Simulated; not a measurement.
# F6KVCs2, a composed functional: a self-consistent calculation at fixed positions

Program: an electronic-structure code (development build), plane waves with its own PAW datasets. The cell matches entry 1534152 of the Crystallography Open Database, at 1.004 times its volume per atom.

## Input

Lengths are in Å, energies in eV and positions fractional. Keys for the starting density, mixing and convergence are left out.

```yaml
crystal:
  lattice:
    - [0.0, 4.529764, 4.529764]
    - [4.529764, 0.0, 4.529764]
    - [4.529764, 4.529764, 0.0]
  atoms:
    - { symbol: F, position: [0.785, 0.215, 0.215] }
    - { symbol: F, position: [0.215, 0.785, 0.215] }
    - { symbol: F, position: [0.215, 0.785, 0.785] }
    - { symbol: F, position: [0.785, 0.215, 0.785] }
    - { symbol: F, position: [0.215, 0.215, 0.785] }
    - { symbol: F, position: [0.785, 0.785, 0.215] }
    - { symbol: K, position: [0.5, 0.5, 0.5] }
    - { symbol: V, position: [0.0, 0.0, 0.0] }
    - { symbol: Cs, position: [0.25, 0.25, 0.25] }
    - { symbol: Cs, position: [0.75, 0.75, 0.75] }
kpoints:
  mp_grid: { grid: [2, 2, 2], shift: [0, 0, 0] }
magnetization:
  spin_polarized: false
scf:
  occupations: { method: cold, width: 0.0107 }
hamiltonian:
  pseudopotentials: { kind: paw }
  xc: { exchange: pbe, correlation: pbe, exx: { coeff: 0.251 } }
basis:
  ecutwfc: 420
```

## Result

The hybrid ran on the mesh above. Its free energy and density were then corrected to a 4×4×4 mesh, by adding the change that a PBE run showed between the two meshes.

- Free energy: -20659.6373 eV per cell, -2065.9637 eV per atom (its zero depends on the PAW datasets)
- Valence electrons: 82
- k-points at the start of the run: 3
- Spin: not polarised

Electrons near each atom are the smooth valence density's integral over a sphere (radii in Å: F 0.96, K 1.40, V 1.40, Cs 1.40). The spheres may overlap, only waves up to 11 Å⁻¹ are summed, and the values aren't ionic charges.

| Atom | Electrons |
|---|---|
| F 1 | 6.75 |
| F 2 | 6.75 |
| F 3 | 6.75 |
| F 4 | 6.75 |
| F 5 | 6.75 |
| F 6 | 6.75 |
| K 7 | 7.89 |
| V 8 | 12.87 |
| Cs 9 | 6.70 |
| Cs 10 | 6.70 |

Long-wave Fourier components of the smooth valence density, as its integral over the cell times exp(-iG·r), in electrons:

| h k l | d, Å | Re | Im |
|---|---|---|---|
| 0 0 1 | 5.231 | 12.2 | 0.00 |
| 0 1 0 | 5.231 | 12.2 | 0.00 |
| 1 0 0 | 5.231 | 12.2 | 0.00 |
| 1 1 1 | 5.231 | 12.2 | 0.00 |
| 0 1 1 | 4.530 | 20.2 | 0.00 |
| 1 0 1 | 4.530 | 20.2 | 0.00 |
| 1 1 0 | 4.530 | 20.2 | 0.00 |
| 0 1 -1 | 3.203 | 11.4 | 0.00 |
| 1 0 -1 | 3.203 | 11.4 | 0.00 |
| 1 1 2 | 3.203 | 11.4 | 0.00 |
| 1 2 1 | 3.203 | 11.4 | 0.00 |
| 1 -1 0 | 3.203 | 11.4 | 0.00 |
| 2 1 1 | 3.203 | 11.4 | 0.00 |
| 1 2 2 | 2.732 | 1.13 | 0.00 |

This state isn't known to be the ground state.
